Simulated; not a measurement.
# S8Cu4La4, PBE: a self-consistent calculation at fixed positions

Program: an electronic-structure code (development build), plane waves with its own PAW datasets. The cell is strained, with displaced atoms. It was generated, and needn't be a real material.

## Input

Lengths are in Å, energies in eV and positions fractional. Keys for the starting density, mixing and convergence are left out.

```yaml
crystal:
  lattice:
    - [4.137198, 0.006912, 5.103507]
    - [-0.017685, 7.178511, 0.024254]
    - [-4.545186, 0.028277, 5.076009]
  atoms:
    - { symbol: S, position: [0.588406, 0.258587, 0.994239] }
    - { symbol: S, position: [0.398459, 0.739094, 0.504804] }
    - { symbol: S, position: [0.375631, 0.785462, 0.007483] }
    - { symbol: S, position: [0.578325, 0.228255, 0.50349] }
    - { symbol: S, position: [0.08297, 0.35441, 0.226955] }
    - { symbol: S, position: [0.945607, 0.880651, 0.271658] }
    - { symbol: S, position: [0.929289, 0.578565, 0.768165] }
    - { symbol: S, position: [0.122182, 0.115641, 0.728651] }
    - { symbol: Cu, position: [0.931332, 0.138581, 0.077353] }
    - { symbol: Cu, position: [0.117853, 0.660702, 0.46332] }
    - { symbol: Cu, position: [0.114891, 0.876291, 0.973599] }
    - { symbol: Cu, position: [0.897849, 0.31548, 0.56575] }
    - { symbol: La, position: [0.338423, 0.060576, 0.248878] }
    - { symbol: La, position: [0.651088, 0.539728, 0.202806] }
    - { symbol: La, position: [0.722613, 0.975715, 0.664533] }
    - { symbol: La, position: [0.303833, 0.444539, 0.807806] }
kpoints:
  mp_grid: { grid: [3, 3, 3], shift: [0.5, 0.0, 0.5] }
magnetization:
  spin_polarized: false
scf:
  occupations: { method: fermi_dirac }
  lower_state_search: "off"
hamiltonian:
  pseudopotentials: { kind: paw }
  xc: pbe
basis:
  ecutwfc: 420
```

## Result

- Free energy: -58735.7432 eV per cell, -3670.9840 eV per atom (its zero depends on the PAW datasets)
- Energy extrapolated to zero smearing: -58735.7427 eV per cell
- Valence electrons: 168
- k-points at the start of the run: 14
- Spin: not polarised

Electrons near each atom are the smooth valence density's integral over a sphere (radii in Å: S 1.32, Cu 1.40, La 1.40). The spheres may overlap, only waves up to 11 Å⁻¹ are summed, and the values aren't ionic charges.

| Atom | Electrons |
|---|---|
| S 1 | 5.61 |
| S 2 | 5.68 |
| S 3 | 5.97 |
| S 4 | 5.65 |
| S 5 | 5.50 |
| S 6 | 5.58 |
| S 7 | 5.42 |
| S 8 | 5.45 |
| Cu 9 | 18.86 |
| Cu 10 | 18.93 |
| Cu 11 | 19.46 |
| Cu 12 | 18.68 |
| La 13 | 8.44 |
| La 14 | 8.23 |
| La 15 | 8.37 |
| La 16 | 8.30 |

Long-wave Fourier components of the smooth valence density, as its integral over the cell times exp(-iG·r), in electrons:

| h k l | d, Å | Re | Im |
|---|---|---|---|
| 0 1 0 | 7.178 | 8.93 | -6.85 |
| 0 0 1 | 6.727 | 0.82 | -3.45 |
| 1 0 0 | 6.487 | 44.0 | -9.44 |
| 1 0 1 | 5.090 | -0.98 | -6.51 |
| 0 1 1 | 4.928 | 29.8 | -6.22 |
| 0 1 -1 | 4.889 | 24.7 | 4.44 |
| 1 1 0 | 4.815 | 36.9 | -4.49 |
| 1 -1 0 | 4.811 | -22.6 | 1.91 |
| 1 0 -1 | 4.338 | 2.32 | -7.73 |
| 1 1 1 | 4.166 | 15.6 | -13.9 |
| 1 -1 1 | 4.139 | 26.0 | -14.5 |
| 1 -1 -1 | 3.720 | 39.3 | -3.45 |
| 1 1 -1 | 3.705 | 29.0 | -5.37 |
| 0 2 0 | 3.589 | -14.2 | -2.74 |

This state isn't known to be the ground state.
